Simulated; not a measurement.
# YOs2Ge2, a composed functional: a self-consistent calculation at fixed positions

Program: an electronic-structure code (development build), plane waves with its own PAW datasets. The cell is a known structure type with other elements put in, then strained and with its atoms displaced. It was generated, and needn't be a real material.

## Input

Lengths are in Å, energies in eV and positions fractional. Keys for the starting density, mixing and convergence are left out.

```yaml
crystal:
  lattice:
    - [-0.02092, 4.139399, -0.112378]
    - [4.197136, -0.02092, -0.006857]
    - [2.096091, 2.190064, -5.067952]
  atoms:
    - { symbol: "Y", position: [0.962611, 0.997973, 0.02537] }
    - { symbol: Os, position: [0.759681, 0.224116, 0.489188] }
    - { symbol: Os, position: [0.259643, 0.726039, 0.520839] }
    - { symbol: Ge, position: [0.349513, 0.397115, 0.245231] }
    - { symbol: Ge, position: [0.612368, 0.597767, 0.762064] }
kpoints:
  mp_grid: { grid: [5, 5, 4], shift: [0.0, 0.5, 0.0] }
magnetization:
  spin_polarized: false
scf:
  occupations: { method: fermi_dirac, width: 0.149 }
  lower_state_search: "off"
hamiltonian:
  pseudopotentials: { kind: paw }
  xc: { exchange: r2scan, correlation: pbe }
basis:
  ecutwfc: 500
```

## Result

- Free energy: -35256.6339 eV per cell, -7051.3268 eV per atom (its zero depends on the PAW datasets)
- Energy extrapolated to zero smearing: -35256.5206 eV per cell
- Valence electrons: 71
- k-points at the start of the run: 51
- Spin: not polarised

Electrons near each atom are the smooth valence density's integral over a sphere (radii in Å: Y 1.40, Os 1.40, Ge 1.40). The spheres may overlap, only waves up to 11 Å⁻¹ are summed, and the values aren't ionic charges.

| Atom | Electrons |
|---|---|
| Y 1 | 8.87 |
| Os 2 | 15.14 |
| Os 3 | 15.11 |
| Ge 4 | 13.77 |
| Ge 5 | 13.70 |

Long-wave Fourier components of the smooth valence density, as its integral over the cell times exp(-iG·r), in electrons:

| h k l | d, Å | Re | Im |
|---|---|---|---|
| 0 0 1 | 5.003 | -16.7 | -0.51 |
| 1 0 1 | 3.895 | -7.87 | -1.33 |
| 0 1 1 | 3.875 | -9.63 | -1.22 |
| 0 1 0 | 3.865 | -10.9 | -0.20 |
| 1 0 0 | 3.752 | -8.20 | -0.20 |
| 1 -1 0 | 2.961 | 6.17 | 7.08 |
| 1 1 1 | 2.931 | 6.31 | 1.47 |
| 1 0 2 | 2.666 | 12.0 | 0.81 |
| 0 1 2 | 2.616 | 20.5 | -1.40 |
| 0 1 -1 | 2.607 | 15.4 | 1.41 |
| 1 -1 1 | 2.589 | 23.5 | -3.17 |
| 1 1 2 | 2.574 | 19.1 | 0.18 |
| 1 0 -1 | 2.531 | 14.3 | 3.38 |
| 1 -1 -1 | 2.509 | 15.8 | -1.55 |

This state isn't known to be the ground state.
